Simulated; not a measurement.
# Se3, a composed functional: a self-consistent calculation at fixed positions

Program: an electronic-structure code (development build), plane waves with its own PAW datasets. The cell is disordered. It was generated, and needn't be a real material.

## Input

Lengths are in Å, energies in eV and positions fractional. Keys for the starting density, mixing and convergence are left out.

```yaml
crystal:
  lattice:
    - [4.345192, 0.308822, 0.99789]
    - [-0.244135, 4.563157, 0.251341]
    - [-0.198814, 0.308835, 4.206185]
  atoms:
    - { symbol: Se, position: [0.726995, 0.841585, 0.23908] }
    - { symbol: Se, position: [0.156298, 0.342928, 0.274206] }
    - { symbol: Se, position: [0.291444, 0.897333, 0.797369] }
kpoints:
  mp_grid: { grid: [4, 4, 5], shift: [0.5, 0.0, 0.5] }
magnetization:
  spin_polarized: false
scf:
  occupations: { method: gaussian, width: 0.234 }
  lower_state_search: "off"
hamiltonian:
  pseudopotentials: { kind: paw }
  xc: { exchange: r2scan, correlation: pbesol }
basis:
  ecutwfc: 500
```

## Result

- Free energy: -16449.6546 eV per cell, -5483.2182 eV per atom (its zero depends on the PAW datasets)
- Energy extrapolated to zero smearing: -16449.6192 eV per cell
- Valence electrons: 48
- k-points at the start of the run: 40
- Spin: not polarised

Electrons near each atom are the smooth valence density's integral over a sphere (radii in Å: Se 1.40). The spheres may overlap, only waves up to 11 Å⁻¹ are summed, and the values aren't ionic charges.

| Atom | Electrons |
|---|---|
| Se 1 | 14.63 |
| Se 2 | 14.61 |
| Se 3 | 14.65 |

Long-wave Fourier components of the smooth valence density, as its integral over the cell times exp(-iG·r), in electrons:

| h k l | d, Å | Re | Im |
|---|---|---|---|
| 0 1 0 | 4.538 | 10.4 | 7.91 |
| 1 0 0 | 4.394 | 2.01 | -10.5 |
| 0 0 1 | 4.118 | 2.67 | -13.1 |
| 1 0 1 | 3.317 | 10.5 | -8.49 |
| 0 1 1 | 3.263 | -2.36 | 12.8 |
| 1 1 0 | 3.166 | -17.1 | -5.70 |
| 1 -1 0 | 3.148 | 3.97 | 10.8 |
| 0 1 -1 | 2.873 | 9.68 | -4.29 |
| 1 1 1 | 2.825 | 15.5 | 20.8 |
| 1 0 -1 | 2.767 | -12.9 | 5.72 |
| 1 -1 1 | 2.551 | 18.5 | -20.8 |
| 1 -1 -1 | 2.453 | -22.4 | 15.0 |
| 1 1 -1 | 2.281 | -9.65 | -21.9 |
| 0 2 0 | 2.269 | -4.57 | 24.4 |

This state isn't known to be the ground state.
